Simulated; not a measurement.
# AuCrS2, PBEsol +U: a self-consistent calculation at fixed positions

Program: an electronic-structure code (development build), plane waves with its own PAW datasets. The cell is strained, with displaced atoms. It was generated, and needn't be a real material.

## Input

Lengths are in Å, energies in eV and positions fractional. Keys for the starting density, mixing and convergence are left out.

```yaml
crystal:
  lattice:
    - [1.692092, 2.92496, 0.002851]
    - [-1.690544, 2.924066, 0.002147]
    - [-1.689613, 0.980316, 6.945683]
  atoms:
    - { symbol: Au, position: [0.75013, 0.335309, 0.50836], spin: 0.0 }
    - { symbol: Cr, position: [0.339798, 0.349399, 0.991994], spin: 3.0 }
    - { symbol: S, position: [0.948481, 0.134274, 0.80945], spin: 0.0 }
    - { symbol: S, position: [0.729997, 0.55757, 0.199748], spin: 0.0 }
kpoints:
  mp_grid: { grid: [6, 6, 3], shift: [0.0, 0.0, 0.0] }
magnetization:
  spin_polarized: true
scf:
  occupations: { method: tetrahedron }
hamiltonian:
  pseudopotentials: { kind: paw }
  xc: pbesol
  hubbard:
    projectors: all-electron-ortho-atomic
    sites: [{ species: Cr, l: d, u_eff: 4.05 }]
basis:
  ecutwfc: 420
```

## Result

- Free energy: -18124.9448 eV per cell, -4531.2362 eV per atom (its zero depends on the PAW datasets)
- Valence electrons: 45
- k-points at the start of the run: 56
- Spin: collinear
- Total spin moment of the cell: about 3.0 μB

Electrons near each atom are the smooth valence density's integral over a sphere (radii in Å: Au 1.40, Cr 1.40, S 1.32). The spheres may overlap, only waves up to 11 Å⁻¹ are summed, and the values aren't ionic charges. The spin moments are the program's own, from other spheres that don't overlap.

| Atom | Electrons | Spin moment, μB |
|---|---|---|
| Au 1 | 18.19 | -0.04 |
| Cr 2 | 13.59 | 2.86 |
| S 3 | 5.86 | -0.11 |
| S 4 | 5.67 | -0.11 |

Eigenvalues of the Hubbard occupation matrices (spin up; spin down):

- Cr 2 3d: 0.54 0.55 0.98 0.98 0.98; 0.05 0.07 0.07 0.27 0.28

Long-wave Fourier components of the smooth valence density, as its integral over the cell times exp(-iG·r), in electrons:

| h k l | d, Å | Re | Im |
|---|---|---|---|
| 0 0 1 | 6.945 | -0.95 | 1.43 |
| 0 0 2 | 3.473 | 18.2 | -0.08 |
| 1 0 0 | 2.901 | -2.84 | 6.79 |
| 0 1 1 | 2.899 | 3.73 | 5.01 |
| 1 1 0 | 2.895 | 7.85 | -0.90 |
| 1 0 -1 | 2.819 | -5.40 | -19.6 |
| 0 1 0 | 2.818 | -11.5 | -17.6 |
| 1 1 1 | 2.817 | -13.4 | 15.5 |
| 1 0 1 | 2.554 | -2.86 | -14.4 |
| 0 1 2 | 2.553 | -8.23 | -12.7 |
| 1 1 -1 | 2.548 | -10.1 | 9.63 |
| 1 1 2 | 2.396 | 2.61 | 4.42 |
| 0 1 -1 | 2.395 | -2.37 | -0.65 |
| 1 0 -2 | 2.395 | -7.35 | 0.17 |

This state isn't known to be the ground state.
